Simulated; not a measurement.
# ZnAl2Se4, r2SCAN with spin-orbit coupling: a self-consistent calculation at fixed positions

Program: an electronic-structure code (development build), plane waves with its own PAW datasets. The cell matches entry 1537366 of the Crystallography Open Database, at 1.036 times its volume per atom.

## Input

Lengths are in Å, energies in eV and positions fractional. Keys for the starting density, mixing and convergence are left out.

```yaml
crystal:
  lattice:
    - [0.0, 5.567576, 0.0]
    - [5.567576, 0.0, 0.0]
    - [2.783788, 2.783788, -5.513954]
  atoms:
    - { symbol: Zn, position: [0.0, 0.0, 0.0] }
    - { symbol: Al, position: [0.75, 0.25, 0.5] }
    - { symbol: Se, position: [0.38, 0.39, 0.74] }
    - { symbol: Se, position: [0.61, 0.12, 0.26] }
    - { symbol: Se, position: [0.88, 0.87, 0.74] }
    - { symbol: Se, position: [0.13, 0.62, 0.26] }
    - { symbol: Al, position: [0.5, 0.5, 0.0] }
kpoints:
  mp_grid: { grid: [4, 4, 3], shift: [0.5, 0.5, 0.5] }
magnetization:
  noncollinear: true
  spin_orbit: true
scf:
  occupations: { method: fermi_dirac }
hamiltonian:
  pseudopotentials: { kind: paw_fr }
  xc: r2scan
basis:
  ecutwfc: 500
```

## Result

- Free energy: -26310.2526 eV per cell, -3758.6075 eV per atom (its zero depends on the PAW datasets)
- Energy extrapolated to zero smearing: -26310.2526 eV per cell
- Valence electrons: 82
- k-points at the start of the run: 24
- Spin: spinor wavefunctions, with every site's spin moment under 0.01 μB

Electrons near each atom are the smooth valence density's integral over a sphere (radii in Å: Zn 1.40, Al 1.40, Se 1.40). The spheres may overlap, only waves up to 11 Å⁻¹ are summed, and the values aren't ionic charges.

| Atom | Electrons |
|---|---|
| Zn 1 | 11.27 |
| Al 2 | 2.18 |
| Se 3 | 15.18 |
| Se 4 | 15.18 |
| Se 5 | 15.18 |
| Se 6 | 15.18 |
| Al 7 | 2.21 |

Long-wave Fourier components of the smooth valence density, as its integral over the cell times exp(-iG·r), in electrons:

| h k l | d, Å | Re | Im |
|---|---|---|---|
| 0 0 1 | 5.514 | 6.96 | 0.00 |
| 0 1 0 | 4.970 | 7.54 | -0.21 |
| 0 1 1 | 4.970 | 7.54 | 0.21 |
| 1 0 0 | 4.970 | 7.54 | 0.21 |
| 1 0 1 | 4.970 | 7.54 | -0.21 |
| 1 1 1 | 3.937 | 9.36 | 0.00 |
| 1 -1 0 | 3.937 | 9.36 | 0.00 |
| 1 1 0 | 3.204 | 9.85 | 45.5 |
| 1 1 2 | 3.204 | 9.85 | -45.5 |
| 1 -1 1 | 3.204 | 9.85 | 45.5 |
| 1 -1 -1 | 3.204 | 9.85 | -45.5 |
| 0 1 2 | 3.068 | 9.14 | -1.21 |
| 0 1 -1 | 3.068 | 9.14 | 1.21 |
| 1 0 2 | 3.068 | 9.14 | 1.21 |

This state isn't known to be the ground state.
